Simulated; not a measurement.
# Rh4Ba2, HSE06: a self-consistent calculation at fixed positions

Program: an electronic-structure code (development build), plane waves with its own PAW datasets. The cell is a known structure type with other elements put in, at an estimated volume. It was generated, and needn't be a real material.

## Input

Lengths are in Å, energies in eV and positions fractional. Keys for the starting density, mixing and convergence are left out.

```yaml
crystal:
  lattice:
    - [0.0, 3.97468, 3.97468]
    - [3.97468, 0.0, 3.97468]
    - [3.97468, 3.97468, 0.0]
  atoms:
    - { symbol: Rh, position: [0.625, 0.625, 0.625] }
    - { symbol: Rh, position: [0.125, 0.625, 0.625] }
    - { symbol: Rh, position: [0.625, 0.625, 0.125] }
    - { symbol: Rh, position: [0.625, 0.125, 0.625] }
    - { symbol: Ba, position: [0.0, 0.0, 0.0] }
    - { symbol: Ba, position: [0.25, 0.25, 0.25] }
kpoints:
  mp_grid: { grid: [2, 2, 2], shift: [0, 0, 0] }
magnetization:
  spin_polarized: false
scf:
  occupations: { method: gaussian, width: 0.0284 }
hamiltonian:
  pseudopotentials: { kind: paw }
  xc: hse06
basis:
  ecutwfc: 420
```

## Result

The hybrid ran on the mesh above. Its free energy and density were then corrected to a 4×4×4 mesh, by adding the change that a PBE run showed between the two meshes.

- Free energy: -37528.2274 eV per cell, -6254.7046 eV per atom (its zero depends on the PAW datasets)
- Valence electrons: 88
- k-points at the start of the run: 3
- Spin: not polarised

Electrons near each atom are the smooth valence density's integral over a sphere (radii in Å: Rh 1.40, Ba 1.40). The spheres may overlap, only waves up to 11 Å⁻¹ are summed, and the values aren't ionic charges.

| Atom | Electrons |
|---|---|
| Rh 1 | 16.18 |
| Rh 2 | 16.18 |
| Rh 3 | 16.18 |
| Rh 4 | 16.18 |
| Ba 5 | 7.47 |
| Ba 6 | 7.47 |

Long-wave Fourier components of the smooth valence density, as its integral over the cell times exp(-iG·r), in electrons:

| h k l | d, Å | Re | Im |
|---|---|---|---|
| 0 0 1 | 4.590 | -13.6 | 13.6 |
| 0 1 0 | 4.590 | -13.6 | 13.6 |
| 1 0 0 | 4.590 | -13.6 | 13.6 |
| 1 1 1 | 4.590 | -13.6 | -13.6 |
| 0 1 -1 | 2.811 | 5.79 | 0.00 |
| 1 0 -1 | 2.811 | 5.79 | 0.00 |
| 1 1 2 | 2.811 | 5.79 | 0.00 |
| 1 2 1 | 2.811 | 5.79 | 0.00 |
| 1 -1 0 | 2.811 | 5.79 | 0.00 |
| 2 1 1 | 2.811 | 5.79 | 0.00 |
| 0 1 2 | 2.397 | 14.1 | 14.1 |
| 0 2 1 | 2.397 | 14.1 | 14.1 |
| 1 0 2 | 2.397 | 14.1 | 14.1 |
| 1 1 -1 | 2.397 | 14.1 | -14.1 |

This state isn't known to be the ground state.
